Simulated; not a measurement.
# P4Si2Mg2Zn2GaPdS4, a composed functional: a self-consistent calculation at fixed positions

Program: an electronic-structure code (development build), plane waves with its own PAW datasets. The cell is a stack of two films. It was generated, and needn't be a real material.

## Input

Lengths are in Å, energies in eV and positions fractional. Keys for the starting density, mixing and convergence are left out.

```yaml
crystal:
  lattice:
    - [5.420815, -0.012396, -0.000638]
    - [-2.697286, -5.718428, -0.007042]
    - [-0.001229, 0.013383, 10.439966]
  atoms:
    - { symbol: P, position: [0.428153, 0.877176, 0.032251] }
    - { symbol: P, position: [0.337794, 0.769639, 0.41436] }
    - { symbol: P, position: [0.952036, 0.074916, 0.254664] }
    - { symbol: P, position: [0.674409, 0.472164, 0.127282] }
    - { symbol: Si, position: [0.707543, 0.05503, 0.45032] }
    - { symbol: Si, position: [0.746653, 0.133227, 0.091487] }
    - { symbol: Mg, position: [0.338027, 0.354732, 0.313616] }
    - { symbol: Mg, position: [0.100568, 0.791563, 0.215068] }
    - { symbol: Zn, position: [0.831497, 0.412494, 0.709073] }
    - { symbol: Zn, position: [0.435291, 0.610755, 0.921974] }
    - { symbol: Ga, position: [0.55538, 0.80132, 0.615389] }
    - { symbol: Pd, position: [0.175799, 0.00673, 0.813041] }
    - { symbol: S, position: [0.530148, 0.267506, 0.87691] }
    - { symbol: S, position: [0.639367, 0.474604, 0.544276] }
    - { symbol: S, position: [0.954214, 0.11964, 0.631395] }
    - { symbol: S, position: [0.21486, 0.671366, 0.768579] }
kpoints:
  mp_grid: { grid: [4, 3, 2], shift: [0.0, 0.0, 0.0] }
magnetization:
  spin_polarized: false
scf:
  occupations: { method: fermi_dirac, width: 0.0525 }
  lower_state_search: "off"
hamiltonian:
  pseudopotentials: { kind: paw }
  xc: { exchange: rpbe, correlation: pbe }
basis:
  ecutwfc: 420
```

## Result

- Free energy: -29203.0928 eV per cell, -1825.1933 eV per atom (its zero depends on the PAW datasets)
- Energy extrapolated to zero smearing: -29203.0620 eV per cell
- Valence electrons: 127
- k-points at the start of the run: 14
- Spin: not polarised

Electrons near each atom are the smooth valence density's integral over a sphere (radii in Å: P 1.39, Si 1.40, Mg 1.40, Zn 1.40, Ga 1.40, Pd 1.40, S 1.32). The spheres may overlap, only waves up to 11 Å⁻¹ are summed, and the values aren't ionic charges.

| Atom | Electrons |
|---|---|
| P 1 | 5.15 |
| P 2 | 4.73 |
| P 3 | 4.92 |
| P 4 | 4.42 |
| Si 5 | 3.70 |
| Si 6 | 3.93 |
| Mg 7 | 9.10 |
| Mg 8 | 9.23 |
| Zn 9 | 11.90 |
| Zn 10 | 11.71 |
| Ga 11 | 12.45 |
| Pd 12 | 17.64 |
| S 13 | 5.71 |
| S 14 | 5.42 |
| S 15 | 5.48 |
| S 16 | 5.79 |

Long-wave Fourier components of the smooth valence density, as its integral over the cell times exp(-iG·r), in electrons:

| h k l | d, Å | Re | Im |
|---|---|---|---|
| 0 0 1 | 10.440 | 1.63 | 23.5 |
| 0 1 0 | 5.725 | 2.27 | 9.51 |
| 0 0 2 | 5.220 | -22.8 | 1.84 |
| 0 1 -1 | 5.025 | 3.02 | -0.69 |
| 0 1 1 | 5.014 | -0.46 | 4.10 |
| 1 0 0 | 4.908 | -11.5 | -11.4 |
| 1 -1 0 | 4.891 | 2.39 | -3.27 |
| 1 0 -1 | 4.444 | 2.04 | -9.91 |
| 1 0 1 | 4.439 | -4.11 | -15.7 |
| 1 -1 1 | 4.430 | 1.61 | -16.3 |
| 1 -1 -1 | 4.427 | -0.35 | -4.51 |
| 0 1 -2 | 3.862 | -12.2 | 5.73 |
| 0 1 2 | 3.852 | 2.40 | 7.72 |
| 1 0 -2 | 3.578 | -52.8 | 18.3 |

This state isn't known to be the ground state.
